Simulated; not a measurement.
# MgS, PBE: a self-consistent calculation at fixed positions

Program: an electronic-structure code (development build), plane waves with its own PAW datasets. The cell is a known structure type with other elements put in, then strained and with its atoms displaced. It was generated, and needn't be a real material.

## Input

Lengths are in Å, energies in eV and positions fractional. Keys for the starting density, mixing and convergence are left out.

```yaml
crystal:
  lattice:
    - [3.55381, 0.001836, 0.000178]
    - [0.001836, 3.552293, 0.00058]
    - [0.000178, 0.00058, 3.554822]
  atoms:
    - { symbol: Mg, position: [0.976028, 0.998891, 0.040599] }
    - { symbol: S, position: [0.509091, 0.489985, 0.51629] }
kpoints:
  mp_grid: { grid: [5, 5, 5], shift: [0.5, 0.5, 0.5] }
magnetization:
  spin_polarized: false
scf:
  occupations: { method: fermi_dirac }
  lower_state_search: "off"
hamiltonian:
  pseudopotentials: { kind: paw }
  xc: pbe
basis:
  ecutwfc: 420
```

## Result

- Free energy: -2827.1644 eV per cell, -1413.5822 eV per atom (its zero depends on the PAW datasets)
- Energy extrapolated to zero smearing: -2827.1590 eV per cell
- Valence electrons: 16
- k-points at the start of the run: 63
- Spin: not polarised

Electrons near each atom are the smooth valence density's integral over a sphere (radii in Å: Mg 1.40, S 1.32). The spheres may overlap, only waves up to 11 Å⁻¹ are summed, and the values aren't ionic charges.

| Atom | Electrons |
|---|---|
| Mg 1 | 8.53 |
| S 2 | 5.19 |

Long-wave Fourier components of the smooth valence density, as its integral over the cell times exp(-iG·r), in electrons:

| h k l | d, Å | Re | Im |
|---|---|---|---|
| 0 0 1 | 3.555 | 3.79 | -1.56 |
| 1 0 0 | 3.554 | 3.94 | 1.35 |
| 0 1 0 | 3.552 | 4.03 | -0.17 |
| 1 1 0 | 2.514 | 8.17 | 1.03 |
| 1 0 1 | 2.513 | 8.19 | -0.95 |
| 1 0 -1 | 2.513 | 7.71 | 2.65 |
| 0 1 1 | 2.513 | 8.04 | -1.67 |
| 0 1 -1 | 2.512 | 8.00 | 1.97 |
| 1 -1 0 | 2.511 | 8.15 | 0.73 |
| 1 1 1 | 2.053 | 5.02 | -0.49 |
| 1 1 -1 | 2.052 | 4.55 | 2.27 |
| 1 -1 -1 | 2.051 | 4.58 | 2.30 |
| 1 -1 1 | 2.051 | 5.03 | -0.47 |
| 0 0 2 | 1.777 | 4.98 | -2.67 |

This state isn't known to be the ground state.
